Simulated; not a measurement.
# I2La2, a composed functional: a self-consistent calculation at fixed positions

Program: an electronic-structure code (development build), plane waves with its own PAW datasets. The cell is strained, with displaced atoms. It was generated, and needn't be a real material.

## Input

Lengths are in Å, energies in eV and positions fractional. Keys for the starting density, mixing and convergence are left out.

```yaml
crystal:
  lattice:
    - [4.159956, 0.085851, -0.048459]
    - [-2.005629, 3.347619, 0.006124]
    - [-0.119778, -0.051676, 9.438978]
  atoms:
    - { symbol: I, position: [0.241538, 0.562877, 0.234454] }
    - { symbol: I, position: [0.73453, 0.368387, 0.716342] }
    - { symbol: La, position: [0.976277, 0.964834, 0.00563] }
    - { symbol: La, position: [0.969713, 0.943751, 0.497474] }
kpoints:
  mp_grid: { grid: [5, 5, 2], shift: [0.5, 0.5, 0.5] }
magnetization:
  spin_polarized: false
scf:
  occupations: { method: gaussian, width: 0.0355 }
  lower_state_search: "off"
hamiltonian:
  pseudopotentials: { kind: paw }
  xc: { exchange: r2scan, correlation: pbesol }
basis:
  ecutwfc: 500
```

## Result

- Free energy: -27629.4054 eV per cell, -6907.3514 eV per atom (its zero depends on the PAW datasets)
- Energy extrapolated to zero smearing: -27629.4041 eV per cell
- Valence electrons: 56
- k-points at the start of the run: 25
- Spin: not polarised

Electrons near each atom are the smooth valence density's integral over a sphere (radii in Å: I 1.40, La 1.40). The spheres may overlap, only waves up to 11 Å⁻¹ are summed, and the values aren't ionic charges.

| Atom | Electrons |
|---|---|
| I 1 | 15.25 |
| I 2 | 15.26 |
| La 3 | 8.27 |
| La 4 | 8.32 |

Long-wave Fourier components of the smooth valence density, as its integral over the cell times exp(-iG·r), in electrons:

| h k l | d, Å | Re | Im |
|---|---|---|---|
| 0 0 1 | 9.437 | -1.81 | -0.78 |
| 0 0 2 | 4.718 | -11.4 | -8.49 |
| 1 0 0 | 3.612 | 9.74 | 1.73 |
| 1 -1 0 | 3.478 | -2.72 | 0.60 |
| 1 0 -1 | 3.403 | 22.2 | -1.73 |
| 0 1 0 | 3.388 | -8.80 | -1.26 |
| 1 0 1 | 3.344 | -21.4 | -5.46 |
| 1 -1 -1 | 3.279 | -16.5 | 5.69 |
| 1 -1 1 | 3.248 | 18.6 | 0.41 |
| 0 1 -1 | 3.199 | -11.0 | -1.03 |
| 0 1 1 | 3.179 | 12.4 | 3.92 |
| 0 0 3 | 3.146 | 3.22 | 0.91 |
| 1 0 -2 | 2.905 | 5.54 | 1.86 |
| 1 0 2 | 2.832 | 9.43 | 2.00 |

This state isn't known to be the ground state.
